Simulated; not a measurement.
# ScSr3O, PBE: a self-consistent calculation at fixed positions

Program: an electronic-structure code (development build), plane waves with its own PAW datasets. The cell is a known structure type with other elements put in, then strained and with its atoms displaced. It was generated, and needn't be a real material.

## Input

Lengths are in Å, energies in eV and positions fractional. Keys for the starting density, mixing and convergence are left out.

```yaml
crystal:
  lattice:
    - [5.001112, -0.074065, -0.052459]
    - [-0.074065, 4.974919, 0.002696]
    - [-0.052459, 0.002696, 4.970906]
  atoms:
    - { symbol: Sc, position: [0.502135, 0.490966, 0.520235] }
    - { symbol: Sr, position: [0.507233, 0.9959, 0.005827] }
    - { symbol: Sr, position: [0.00469, 0.487271, 0.993433] }
    - { symbol: Sr, position: [0.990194, 0.998606, 0.508943] }
    - { symbol: O, position: [0.977257, 0.995901, 0.010589] }
kpoints:
  mp_grid: { grid: [4, 4, 4], shift: [0.5, 0.0, 0.0] }
magnetization:
  spin_polarized: false
scf:
  occupations: { method: gaussian, width: 0.2473 }
  lower_state_search: "off"
hamiltonian:
  pseudopotentials: { kind: paw }
  xc: pbe
basis:
  ecutwfc: 420
```

## Result

- Free energy: -13336.4563 eV per cell, -2667.2913 eV per atom (its zero depends on the PAW datasets)
- Energy extrapolated to zero smearing: -13336.3637 eV per cell
- Valence electrons: 47
- k-points at the start of the run: 32
- Spin: not polarised

Electrons near each atom are the smooth valence density's integral over a sphere (radii in Å: Sc 1.40, Sr 1.40, O 0.95). The spheres may overlap, only waves up to 11 Å⁻¹ are summed, and the values aren't ionic charges.

| Atom | Electrons |
|---|---|
| Sc 1 | 9.46 |
| Sr 2 | 8.22 |
| Sr 3 | 8.20 |
| Sr 4 | 8.20 |
| O 5 | 5.68 |

Long-wave Fourier components of the smooth valence density, as its integral over the cell times exp(-iG·r), in electrons:

| h k l | d, Å | Re | Im |
|---|---|---|---|
| 1 0 0 | 4.999 | 3.93 | 1.48 |
| 0 1 0 | 4.973 | 4.03 | -0.69 |
| 0 0 1 | 4.970 | 4.05 | 1.17 |
| 1 -1 0 | 3.579 | 6.53 | 1.38 |
| 1 0 -1 | 3.562 | 6.40 | 0.90 |
| 0 1 1 | 3.517 | 6.54 | -1.16 |
| 0 1 -1 | 3.514 | 6.37 | 1.52 |
| 1 0 1 | 3.488 | 6.44 | -0.12 |
| 1 1 0 | 3.474 | 6.42 | 1.35 |
| 1 -1 -1 | 2.926 | -14.9 | 0.83 |
| 1 -1 1 | 2.883 | -14.5 | 2.21 |
| 1 1 -1 | 2.867 | -14.6 | -0.64 |
| 1 1 1 | 2.829 | -14.3 | 0.74 |
| 2 0 0 | 2.499 | 20.2 | 0.92 |

This state isn't known to be the ground state.
